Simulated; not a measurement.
# TbAgCs2F6, r2SCAN: a self-consistent calculation at fixed positions

Program: an electronic-structure code (development build), plane waves with its own PAW datasets. The cell is a known structure type with other elements put in, at an estimated volume. It was generated, and needn't be a real material.

## Input

Lengths are in Å, energies in eV and positions fractional. Keys for the starting density, mixing and convergence are left out.

```yaml
crystal:
  lattice:
    - [0.0, 4.61187357, 4.61187357]
    - [4.61187357, 0.0, 4.61187357]
    - [4.61187357, 4.61187357, 0.0]
  atoms:
    - { symbol: Tb, position: [0.0, 0.0, 0.0], spin: 6.0 }
    - { symbol: Ag, position: [0.5, 0.5, 0.5] }
    - { symbol: Cs, position: [0.25, 0.25, 0.25] }
    - { symbol: Cs, position: [0.75, 0.75, 0.75] }
    - { symbol: F, position: [0.752608833, 0.247391167, 0.247391167] }
    - { symbol: F, position: [0.247391167, 0.752608833, 0.752608833] }
    - { symbol: F, position: [0.247391167, 0.752608833, 0.247391167] }
    - { symbol: F, position: [0.752608833, 0.247391167, 0.752608833] }
    - { symbol: F, position: [0.247391167, 0.247391167, 0.752608833] }
    - { symbol: F, position: [0.752608833, 0.752608833, 0.247391167] }
kpoints:
  mp_grid: { grid: [4, 4, 4], shift: [0.0, 0.0, 0.0] }
magnetization:
  spin_polarized: true
scf:
  occupations: { method: fermi_dirac }
hamiltonian:
  pseudopotentials: { kind: paw }
  xc: r2scan
basis:
  ecutwfc: 500
```

## Result

- Free energy: -33805.3133 eV per cell, -3380.5313 eV per atom (its zero depends on the PAW datasets)
- Energy extrapolated to zero smearing: -33805.3126 eV per cell
- Valence electrons: 98
- k-points at the start of the run: 8
- Spin: collinear
- Total spin moment of the cell: about 6.0 μB

Electrons near each atom are the smooth valence density's integral over a sphere (radii in Å: Tb 1.40, Ag 1.40, Cs 1.40, F 0.96). The spheres may overlap, only waves up to 11 Å⁻¹ are summed, and the values aren't ionic charges. The spin moments are the program's own, from other spheres that don't overlap.

| Atom | Electrons | Spin moment, μB |
|---|---|---|
| Tb 1 | 16.67 | 5.88 |
| Ag 2 | 17.94 | 0.01 |
| Cs 3 | 6.68 | 0.00 |
| Cs 4 | 6.68 | 0.00 |
| F 5 | 6.72 | 0.00 |
| F 6 | 6.72 | 0.00 |
| F 7 | 6.72 | 0.00 |
| F 8 | 6.72 | 0.00 |
| F 9 | 6.72 | 0.00 |
| F 10 | 6.72 | 0.00 |

Long-wave Fourier components of the smooth valence density, as its integral over the cell times exp(-iG·r), in electrons:

| h k l | d, Å | Re | Im |
|---|---|---|---|
| 0 1 0 | 5.325 | -0.38 | 0.00 |
| 1 0 0 | 5.325 | -0.38 | 0.00 |
| 1 1 1 | 5.325 | -0.38 | 0.00 |
| 0 0 1 | 5.325 | -0.38 | 0.00 |
| 0 1 1 | 4.612 | 32.5 | 0.00 |
| 1 0 1 | 4.612 | 32.5 | 0.00 |
| 1 1 0 | 4.612 | 32.5 | 0.00 |
| 1 2 1 | 3.261 | 21.1 | 0.00 |
| 1 -1 0 | 3.261 | 21.1 | 0.00 |
| 2 1 1 | 3.261 | 21.1 | 0.00 |
| 0 1 -1 | 3.261 | 21.1 | 0.00 |
| 1 0 -1 | 3.261 | 21.1 | 0.00 |
| 1 1 2 | 3.261 | 21.1 | 0.00 |
| 0 2 1 | 2.781 | -1.36 | 0.00 |

This state isn't known to be the ground state. An open f shell has many self-consistent states, and a run often ends in a higher one.
